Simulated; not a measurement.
# Br3PbCs, PBE: a self-consistent calculation at fixed positions

Program: an electronic-structure code (development build), plane waves with its own PAW datasets. The cell is strained, with displaced atoms. It was generated, and needn't be a real material.

## Input

Lengths are in Å, energies in eV and positions fractional. Keys for the starting density, mixing and convergence are left out.

```yaml
crystal:
  lattice:
    - [5.97629, 0.000382, -0.000388]
    - [0.000382, 5.977194, -0.00021]
    - [-0.000388, -0.00021, 5.979596]
  atoms:
    - { symbol: Br, position: [0.011873, 0.512992, 0.514389] }
    - { symbol: Br, position: [0.495197, 0.968453, 0.484924] }
    - { symbol: Br, position: [0.483204, 0.505633, 0.003308] }
    - { symbol: Pb, position: [0.515148, 0.490854, 0.501303] }
    - { symbol: Cs, position: [0.993054, 0.994284, 0.997942] }
kpoints:
  mp_grid: { grid: [3, 3, 3], shift: [0.5, 0.5, 0.5] }
magnetization:
  spin_polarized: false
scf:
  occupations: { method: fermi_dirac }
  lower_state_search: "off"
hamiltonian:
  pseudopotentials: { kind: paw }
  xc: pbe
basis:
  ecutwfc: 420
```

## Result

- Free energy: -25933.1435 eV per cell, -5186.6287 eV per atom (its zero depends on the PAW datasets)
- Energy extrapolated to zero smearing: -25933.1435 eV per cell
- Valence electrons: 44
- k-points at the start of the run: 14
- Spin: not polarised

Electrons near each atom are the smooth valence density's integral over a sphere (radii in Å: Br 1.40, Pb 1.40, Cs 1.40). The spheres may overlap, only waves up to 11 Å⁻¹ are summed, and the values aren't ionic charges.

| Atom | Electrons |
|---|---|
| Br 1 | 6.07 |
| Br 2 | 6.07 |
| Br 3 | 6.07 |
| Pb 4 | 11.81 |
| Cs 5 | 6.66 |

Long-wave Fourier components of the smooth valence density, as its integral over the cell times exp(-iG·r), in electrons:

| h k l | d, Å | Re | Im |
|---|---|---|---|
| 0 0 1 | 5.980 | -10.6 | 0.03 |
| 0 1 0 | 5.977 | -10.8 | 1.38 |
| 1 0 0 | 5.976 | -10.6 | 0.16 |
| 0 1 -1 | 4.228 | 10.0 | 0.40 |
| 1 0 -1 | 4.227 | 10.0 | -1.65 |
| 0 1 1 | 4.227 | 10.2 | -1.12 |
| 1 0 1 | 4.227 | 10.0 | 0.20 |
| 1 1 0 | 4.226 | 10.2 | 0.03 |
| 1 -1 0 | 4.226 | 9.94 | -0.08 |
| 1 1 -1 | 3.452 | 6.19 | 1.08 |
| 1 -1 -1 | 3.451 | 6.15 | 1.20 |
| 1 1 1 | 3.451 | 5.94 | 1.18 |
| 1 -1 1 | 3.451 | 6.32 | 1.30 |
| 0 0 2 | 2.990 | 18.9 | -0.15 |

This state isn't known to be the ground state.
